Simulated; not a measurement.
# Cd2W2O7, r2SCAN +U: a self-consistent calculation at fixed positions

Program: an electronic-structure code (development build), plane waves with its own PAW datasets. The cell is a crystal's, with a point defect. It was generated, and needn't be a real material.

## Input

Lengths are in Å, energies in eV and positions fractional. Keys for the starting density, mixing and convergence are left out.

```yaml
crystal:
  lattice:
    - [-0.128481, 5.387781, 0.058959]
    - [5.163079, -0.128481, -0.118153]
    - [2.645197, 2.565829, -5.700837]
  atoms:
    - { symbol: Cd, position: [0.390849, 0.157766, 0.73425] }
    - { symbol: Cd, position: [0.610968, 0.89944, 0.264415] }
    - { symbol: W, position: [0.847444, 0.60089, 0.758984] }
    - { symbol: W, position: [0.116555, 0.37653, 0.260227] }
    - { symbol: O, position: [0.940333, 0.261063, 0.966881] }
    - { symbol: O, position: [0.719177, 0.098104, 0.416896] }
    - { symbol: O, position: [0.293987, 0.396062, 0.440745] }
    - { symbol: O, position: [0.093241, 0.73167, 0.058847] }
    - { symbol: O, position: [0.25071, 0.8466, 0.57356] }
    - { symbol: O, position: [0.38811, 0.189969, 0.07381] }
    - { symbol: O, position: [0.720015, 0.55711, 0.55335] }
kpoints:
  mp_grid: { grid: [4, 4, 3], shift: [0.5, 0.0, 0.0] }
magnetization:
  spin_polarized: false
scf:
  occupations: { method: fermi_dirac }
  lower_state_search: "off"
hamiltonian:
  pseudopotentials: { kind: paw }
  xc: r2scan
  hubbard:
    projectors: all-electron-ortho-atomic
    sites: [{ species: W, l: d, u_eff: 1.81 }]
basis:
  ecutwfc: 500
```

## Result

- Free energy: -41301.7649 eV per cell, -3754.7059 eV per atom (its zero depends on the PAW datasets)
- Energy extrapolated to zero smearing: -41301.7555 eV per cell
- Valence electrons: 110
- k-points at the start of the run: 24
- Spin: not polarised

Electrons near each atom are the smooth valence density's integral over a sphere (radii in Å: Cd 1.40, W 1.40, O 0.95). The spheres may overlap, only waves up to 11 Å⁻¹ are summed, and the values aren't ionic charges.

| Atom | Electrons |
|---|---|
| Cd 1 | 18.61 |
| Cd 2 | 18.96 |
| W 3 | 12.39 |
| W 4 | 12.59 |
| O 5 | 5.65 |
| O 6 | 5.67 |
| O 7 | 5.73 |
| O 8 | 5.67 |
| O 9 | 5.59 |
| O 10 | 5.59 |
| O 11 | 5.75 |

Eigenvalues of the Hubbard occupation matrices (for one spin):

- W 3 5d: 0.23 0.26 0.33 0.35 0.79
- W 4 5d: 0.35 0.36 0.37 0.38 0.39

Long-wave Fourier components of the smooth valence density, as its integral over the cell times exp(-iG·r), in electrons:

| h k l | d, Å | Re | Im |
|---|---|---|---|
| 0 0 1 | 5.666 | -8.01 | -3.76 |
| 1 0 0 | 4.901 | -10.4 | -2.80 |
| 1 0 1 | 4.823 | 15.4 | -2.65 |
| 0 1 1 | 4.773 | 6.79 | -10.6 |
| 0 1 0 | 4.615 | 6.26 | -10.1 |
| 1 -1 0 | 3.815 | -7.46 | -5.12 |
| 1 1 1 | 3.637 | 8.88 | 3.35 |
| 1 -1 -1 | 3.237 | -46.2 | -7.97 |
| 1 0 -1 | 3.122 | 4.08 | -2.94 |
| 0 1 2 | 3.114 | -3.29 | 0.29 |
| 1 -1 1 | 3.097 | 39.9 | 1.74 |
| 1 1 2 | 3.085 | 38.0 | -3.13 |
| 1 0 2 | 3.062 | 3.79 | -1.41 |
| 1 1 0 | 3.036 | -38.0 | 5.42 |

This state isn't known to be the ground state.
